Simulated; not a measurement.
# BaAlPH, r2SCAN0: a self-consistent calculation at fixed positions

Program: an electronic-structure code (development build), plane waves with its own PAW datasets. The cell is a known structure type with other elements put in, at an estimated volume. It was generated, and needn't be a real material.

## Input

Lengths are in Å, energies in eV and positions fractional. Keys for the starting density, mixing and convergence are left out.

```yaml
crystal:
  lattice:
    - [2.174524, 3.766384, 0.0]
    - [-2.174524, 3.766384, 0.0]
    - [0.0, 0.0, 5.221112]
  atoms:
    - { symbol: Ba, position: [0.0, 0.0, 0.0] }
    - { symbol: Al, position: [0.66667, 0.66666, 0.5395] }
    - { symbol: P, position: [0.33333, 0.33334, 0.4551] }
    - { symbol: H, position: [0.66667, 0.66666, 0.8703] }
kpoints:
  mp_grid: { grid: [3, 3, 2], shift: [0, 0, 0] }
magnetization:
  spin_polarized: false
scf:
  occupations: { method: gaussian, width: 0.0931 }
hamiltonian:
  pseudopotentials: { kind: paw }
  xc: r2scan0
basis:
  ecutwfc: 500
```

## Result

The hybrid ran on the mesh above. Its free energy and density were then corrected to a 5×5×4 mesh, by adding the change that an r2SCAN run showed between the two meshes.

- Free energy: -7282.4684 eV per cell, -1820.6171 eV per atom (its zero depends on the PAW datasets)
- Valence electrons: 19
- k-points at the start of the run: 6
- Spin: not polarised

Electrons near each atom are the smooth valence density's integral over a sphere (radii in Å: Ba 1.40, Al 1.40, P 1.39, H 0.66). The spheres may overlap, only waves up to 11 Å⁻¹ are summed, and the values aren't ionic charges.

| Atom | Electrons |
|---|---|
| Ba 1 | 7.36 |
| Al 2 | 2.10 |
| P 3 | 4.45 |
| H 4 | 0.71 |

Long-wave Fourier components of the smooth valence density, as its integral over the cell times exp(-iG·r), in electrons:

| h k l | d, Å | Re | Im |
|---|---|---|---|
| 0 0 1 | 5.221 | 2.01 | 0.02 |
| 0 1 0 | 3.766 | 2.54 | -0.74 |
| 1 0 0 | 3.766 | 2.54 | -0.74 |
| 1 1 0 | 3.766 | 2.54 | 0.74 |
| 0 1 1 | 3.055 | 3.35 | 1.54 |
| 0 1 -1 | 3.055 | 5.39 | 1.67 |
| 1 0 1 | 3.055 | 3.35 | 1.54 |
| 1 0 -1 | 3.055 | 5.39 | 1.67 |
| 1 1 1 | 3.055 | 5.39 | -1.67 |
| 1 1 -1 | 3.055 | 3.35 | -1.54 |
| 0 0 2 | 2.611 | 3.53 | 1.22 |
| 1 -1 0 | 2.175 | 2.48 | 0.00 |
| 1 2 0 | 2.175 | 2.48 | 0.00 |
| 2 1 0 | 2.175 | 2.48 | 0.00 |

This state isn't known to be the ground state.
